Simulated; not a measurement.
# MoH6CoSr2, revPBE0: a self-consistent calculation at fixed positions

Program: an electronic-structure code (development build), plane waves with its own PAW datasets. The cell is a known structure type with other elements put in, at an estimated volume. It was generated, and needn't be a real material.

## Input

Lengths are in Å, energies in eV and positions fractional. Keys for the starting density, mixing and convergence are left out.

```yaml
crystal:
  lattice:
    - [0.0, 3.882837, 3.882837]
    - [3.882837, 0.0, 3.882837]
    - [3.882837, 3.882837, 0.0]
  atoms:
    - { symbol: Mo, position: [0.0, 0.0, 0.0] }
    - { symbol: H, position: [0.75, 0.25, 0.25] }
    - { symbol: H, position: [0.25, 0.75, 0.25] }
    - { symbol: H, position: [0.25, 0.75, 0.75] }
    - { symbol: H, position: [0.75, 0.25, 0.75] }
    - { symbol: H, position: [0.25, 0.25, 0.75] }
    - { symbol: H, position: [0.75, 0.75, 0.25] }
    - { symbol: Co, position: [0.5, 0.5, 0.5] }
    - { symbol: Sr, position: [0.25, 0.25, 0.25] }
    - { symbol: Sr, position: [0.75, 0.75, 0.75] }
kpoints:
  mp_grid: { grid: [2, 2, 2], shift: [0, 0, 0] }
magnetization:
  spin_polarized: false
scf:
  occupations: { method: fermi_dirac }
hamiltonian:
  pseudopotentials: { kind: paw }
  xc: revpbe0
basis:
  ecutwfc: 420
```

## Result

The hybrid ran on the mesh above. Its free energy and density were then corrected to a 4×4×4 mesh, by adding the change that a revPBE run showed between the two meshes.

- Free energy: -17284.3486 eV per cell, -1728.4349 eV per atom (its zero depends on the PAW datasets)
- Valence electrons: 57
- k-points at the start of the run: 3
- Spin: not polarised

Electrons near each atom are the smooth valence density's integral over a sphere (radii in Å: Mo 1.40, H 0.66, Co 1.39, Sr 1.40). The spheres may overlap, only waves up to 11 Å⁻¹ are summed, and the values aren't ionic charges.

| Atom | Electrons |
|---|---|
| Mo 1 | 12.80 |
| H 2 | 0.65 |
| H 3 | 0.65 |
| H 4 | 0.65 |
| H 5 | 0.65 |
| H 6 | 0.65 |
| H 7 | 0.65 |
| Co 8 | 16.33 |
| Sr 9 | 8.05 |
| Sr 10 | 8.05 |

Long-wave Fourier components of the smooth valence density, as its integral over the cell times exp(-iG·r), in electrons:

| h k l | d, Å | Re | Im |
|---|---|---|---|
| 0 0 1 | 4.484 | -3.97 | 0.00 |
| 0 1 0 | 4.484 | -3.97 | 0.00 |
| 1 0 0 | 4.484 | -3.97 | 0.00 |
| 1 1 1 | 4.484 | -3.97 | 0.00 |
| 0 1 1 | 3.883 | 13.3 | 0.00 |
| 1 0 1 | 3.883 | 13.3 | 0.00 |
| 1 1 0 | 3.883 | 13.3 | 0.00 |
| 0 1 -1 | 2.746 | 25.9 | 0.00 |
| 1 0 -1 | 2.746 | 25.9 | 0.00 |
| 1 1 2 | 2.746 | 25.9 | 0.00 |
| 1 2 1 | 2.746 | 25.9 | 0.00 |
| 1 -1 0 | 2.746 | 25.9 | 0.00 |
| 2 1 1 | 2.746 | 25.9 | 0.00 |
| 0 1 2 | 2.341 | -5.23 | 0.00 |

This state isn't known to be the ground state.
